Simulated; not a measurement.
# PtRuF6, r2SCAN: a self-consistent calculation at fixed positions

Program: an electronic-structure code (development build), plane waves with its own PAW datasets. The cell is a known structure type with other elements put in, then strained and with its atoms displaced. It was generated, and needn't be a real material.

## Input

Lengths are in Å, energies in eV and positions fractional. Keys for the starting density, mixing and convergence are left out.

```yaml
crystal:
  lattice:
    - [5.008278, 0.012418, -0.022386]
    - [-2.493384, 4.315429, 0.048363]
    - [-0.02778, -2.841574, 4.662289]
  atoms:
    - { symbol: Pt, position: [0.996916, 0.004869, 0.003057] }
    - { symbol: Ru, position: [0.496023, 0.996624, 0.502722] }
    - { symbol: F, position: [0.224156, 0.868796, 0.763056] }
    - { symbol: F, position: [0.865497, 0.093553, 0.743461] }
    - { symbol: F, position: [0.630418, 0.51396, 0.745534] }
    - { symbol: F, position: [0.762859, 0.137045, 0.255312] }
    - { symbol: F, position: [0.128149, 0.902992, 0.249538] }
    - { symbol: F, position: [0.350268, 0.473322, 0.239099] }
kpoints:
  mp_grid: { grid: [4, 5, 4], shift: [0.0, 0.0, 0.0] }
magnetization:
  spin_polarized: false
scf:
  occupations: { method: gaussian, width: 0.0236 }
  lower_state_search: "off"
hamiltonian:
  pseudopotentials: { kind: paw }
  xc: r2scan
basis:
  ecutwfc: 500
```

## Result

- Free energy: -23279.7976 eV per cell, -2909.9747 eV per atom (its zero depends on the PAW datasets)
- Energy extrapolated to zero smearing: -23279.7976 eV per cell
- Valence electrons: 76
- k-points at the start of the run: 42
- Spin: not polarised

Electrons near each atom are the smooth valence density's integral over a sphere (radii in Å: Pt 1.40, Ru 1.40, F 0.96). The spheres may overlap, only waves up to 11 Å⁻¹ are summed, and the values aren't ionic charges.

| Atom | Electrons |
|---|---|
| Pt 1 | 18.15 |
| Ru 2 | 15.31 |
| F 3 | 6.81 |
| F 4 | 6.85 |
| F 5 | 6.78 |
| F 6 | 6.80 |
| F 7 | 6.85 |
| F 8 | 6.83 |

Long-wave Fourier components of the smooth valence density, as its integral over the cell times exp(-iG·r), in electrons:

| h k l | d, Å | Re | Im |
|---|---|---|---|
| 0 0 1 | 4.686 | 1.76 | -0.06 |
| 1 -1 0 | 4.152 | 4.01 | 0.33 |
| 1 0 0 | 4.150 | 3.36 | -0.28 |
| 0 1 -1 | 4.111 | 4.91 | -0.15 |
| 0 1 0 | 3.710 | 29.4 | -0.65 |
| 1 0 -1 | 3.693 | 29.3 | -0.11 |
| 1 -1 1 | 3.656 | 28.5 | 0.46 |
| 1 -1 -1 | 2.749 | 14.0 | 0.00 |
| 1 0 1 | 2.733 | 13.0 | -1.31 |
| 0 1 -2 | 2.704 | 13.9 | -0.36 |
| 2 -1 0 | 2.504 | 3.35 | -0.09 |
| 1 1 -1 | 2.503 | 5.40 | -0.25 |
| 1 -2 1 | 2.492 | 2.11 | -0.08 |
| 0 1 1 | 2.375 | -2.23 | 0.12 |

This state isn't known to be the ground state.
